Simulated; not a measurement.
# S8Y4K2Cu2, PBE: a self-consistent calculation at fixed positions

Program: an electronic-structure code (development build), plane waves with its own PAW datasets. The cell is strained, with displaced atoms. It was generated, and needn't be a real material.

## Input

Lengths are in Å, energies in eV and positions fractional. Keys for the starting density, mixing and convergence are left out.

```yaml
crystal:
  lattice:
    - [3.99542, -0.009111, -0.004302]
    - [2.013111, -6.772688, -0.001078]
    - [0.014897, 0.002199, -13.799843]
  atoms:
    - { symbol: S, position: [0.241242, 0.442396, 0.379597] }
    - { symbol: S, position: [0.691989, 0.509254, 0.89331] }
    - { symbol: S, position: [0.726411, 0.515168, 0.574144] }
    - { symbol: S, position: [0.234827, 0.438067, 0.12164] }
    - { symbol: "Y", position: [0.34017, 0.230746, 0.918778] }
    - { symbol: "Y", position: [0.586564, 0.693223, 0.414448] }
    - { symbol: "Y", position: [0.629534, 0.735154, 0.053446] }
    - { symbol: "Y", position: [0.341032, 0.303231, 0.560177] }
    - { symbol: S, position: [0.951013, 0.043859, 0.985204] }
    - { symbol: S, position: [0.050535, 0.038358, 0.503492] }
    - { symbol: K, position: [0.056946, 0.816651, 0.763031] }
    - { symbol: K, position: [0.753969, 0.191362, 0.237808] }
    - { symbol: S, position: [0.462196, 0.136973, 0.74446] }
    - { symbol: S, position: [0.454898, 0.944508, 0.253678] }
    - { symbol: Cu, position: [0.8011, 0.35223, 0.750013] }
    - { symbol: Cu, position: [0.130893, 0.6877, 0.23513] }
kpoints:
  mp_grid: { grid: [5, 3, 2], shift: [0.0, 0.0, 0.5] }
magnetization:
  spin_polarized: false
scf:
  occupations: { method: fermi_dirac }
  lower_state_search: "off"
hamiltonian:
  pseudopotentials: { kind: paw }
  xc: pbe
basis:
  ecutwfc: 420
```

## Result

- Free energy: -38958.6665 eV per cell, -2434.9167 eV per atom (its zero depends on the PAW datasets)
- Energy extrapolated to zero smearing: -38958.6604 eV per cell
- Valence electrons: 148
- k-points at the start of the run: 15
- Spin: not polarised

Electrons near each atom are the smooth valence density's integral over a sphere (radii in Å: S 1.32, Y 1.40, K 1.40, Cu 1.40). The spheres may overlap, only waves up to 11 Å⁻¹ are summed, and the values aren't ionic charges.

| Atom | Electrons |
|---|---|
| S 1 | 5.44 |
| S 2 | 5.46 |
| S 3 | 5.60 |
| S 4 | 5.31 |
| Y 5 | 9.04 |
| Y 6 | 8.89 |
| Y 7 | 8.68 |
| Y 8 | 9.06 |
| S 9 | 5.45 |
| S 10 | 5.29 |
| K 11 | 7.88 |
| K 12 | 8.06 |
| S 13 | 5.48 |
| S 14 | 5.35 |
| Cu 15 | 18.55 |
| Cu 16 | 18.42 |

Long-wave Fourier components of the smooth valence density, as the integral over the cell of the density times exp(-iG·r), in electrons:

| h k l | d, Å | Re | Im |
|---|---|---|---|
| 0 0 1 | 13.800 | 2.28 | -0.93 |
| 0 0 2 | 6.900 | -23.1 | 2.12 |
| 0 1 0 | 6.768 | -19.1 | -6.03 |
| 0 1 -1 | 6.077 | -28.1 | 4.47 |
| 0 1 1 | 6.076 | 38.9 | 0.40 |
| 0 1 -2 | 4.832 | 4.61 | -3.56 |
| 0 1 2 | 4.831 | 6.07 | -0.23 |
| 0 0 3 | 4.600 | -8.73 | 3.21 |
| 1 1 0 | 3.837 | 9.25 | 1.86 |
| 1 0 0 | 3.827 | 3.12 | 2.21 |
| 0 1 -3 | 3.805 | 2.19 | -4.03 |
| 0 1 3 | 3.804 | 5.12 | 7.38 |
| 1 1 1 | 3.698 | 19.2 | 4.88 |
| 1 1 -1 | 3.695 | -22.7 | 1.00 |

This state isn't known to be the ground state.
